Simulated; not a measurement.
# Cu2O4Ag2, LDA: a self-consistent calculation at fixed positions

Program: an electronic-structure code (development build), plane waves with its own PAW datasets. The cell is strained, with displaced atoms. It was generated, and needn't be a real material.

## Input

Lengths are in Å, energies in eV and positions fractional. Keys for the starting density, mixing and convergence are left out.

```yaml
crystal:
  lattice:
    - [1.534809, 2.594999, 0.083117]
    - [-1.486475, 2.567093, 0.132898]
    - [-0.203042, 0.508674, 12.480761]
  atoms:
    - { symbol: Cu, position: [0.86543, 0.05794, 0.994865], spin: 1, spin_axis: [0.20856, 0.41234, 0.88683] }
    - { symbol: Cu, position: [0.037248, 0.046338, 0.505214], spin: 1, spin_axis: [0.24755, 0.35618, -0.90103] }
    - { symbol: O, position: [0.263541, 0.29407, 0.100014] }
    - { symbol: O, position: [0.567191, 0.749835, 0.584132] }
    - { symbol: O, position: [0.312763, 0.310335, 0.410125] }
    - { symbol: O, position: [0.647215, 0.758572, 0.906427] }
    - { symbol: Ag, position: [0.416902, 0.38134, 0.243622] }
    - { symbol: Ag, position: [0.713365, 0.697344, 0.752885] }
kpoints:
  mp_grid: { grid: [7, 7, 2], shift: [0.0, 0.0, 0.5] }
magnetization:
  noncollinear: true
  spin_orbit: false
scf:
  occupations: { method: fermi_dirac }
hamiltonian:
  pseudopotentials: { kind: paw }
  xc: lda
basis:
  ecutwfc: 420
```

## Result

- Free energy: -30239.0581 eV per cell, -3779.8823 eV per atom (its zero depends on the PAW datasets)
- Energy extrapolated to zero smearing: -30238.9389 eV per cell
- Valence electrons: 100
- k-points at the start of the run: 49
- Spin: spinor wavefunctions
- Total spin moment of the cell: about (0.3, 0.5, 0.8) μB

Electrons near each atom are the smooth valence density's integral over a sphere (radii in Å: Cu 1.40, O 0.95, Ag 1.40). The spheres may overlap, only waves up to 11 Å⁻¹ are summed, and the values aren't ionic charges. The spin moments are the program's own, under a smooth weight round each atom that overlaps its neighbours', so an atom can show some of a neighbour's spin and they needn't add up to the total.

| Atom | Electrons | Spin moment (x, y, z), μB |
|---|---|---|
| Cu 1 | 18.90 | 0.13, 0.24, 0.36 |
| Cu 2 | 19.61 | 0.00, 0.00, 0.00 |
| O 3 | 5.53 | 0.08, 0.15, 0.22 |
| O 4 | 5.63 | 0.00, 0.00, 0.00 |
| O 5 | 5.56 | 0.01, 0.01, 0.01 |
| O 6 | 5.62 | 0.07, 0.13, 0.19 |
| Ag 7 | 18.20 | 0.01, 0.03, 0.04 |
| Ag 8 | 18.20 | 0.01, 0.02, 0.03 |

Long-wave Fourier components of the smooth valence density, as the integral over the cell of the density times exp(-iG·r), in electrons:

| h k l | d, Å | Re | Im |
|---|---|---|---|
| 0 0 1 | 12.443 | 0.68 | 0.84 |
| 0 0 2 | 6.222 | 10.2 | -0.73 |
| 0 0 3 | 4.148 | -4.47 | 3.22 |
| 0 0 4 | 3.111 | 42.6 | 1.29 |
| 1 0 0 | 2.628 | 1.84 | 9.49 |
| 0 1 0 | 2.582 | 11.2 | -5.16 |
| 1 0 1 | 2.578 | -25.7 | 19.8 |
| 1 1 0 | 2.574 | 6.02 | 2.54 |
| 1 0 -1 | 2.565 | 20.7 | 8.53 |
| 0 1 1 | 2.564 | -26.0 | 5.69 |
| 1 1 1 | 2.563 | 20.0 | 2.44 |
| 0 1 -1 | 2.493 | 25.0 | -7.79 |
| 0 0 5 | 2.489 | 2.57 | 5.85 |
| 1 1 -1 | 2.480 | -22.6 | 23.5 |

This state isn't known to be the ground state.
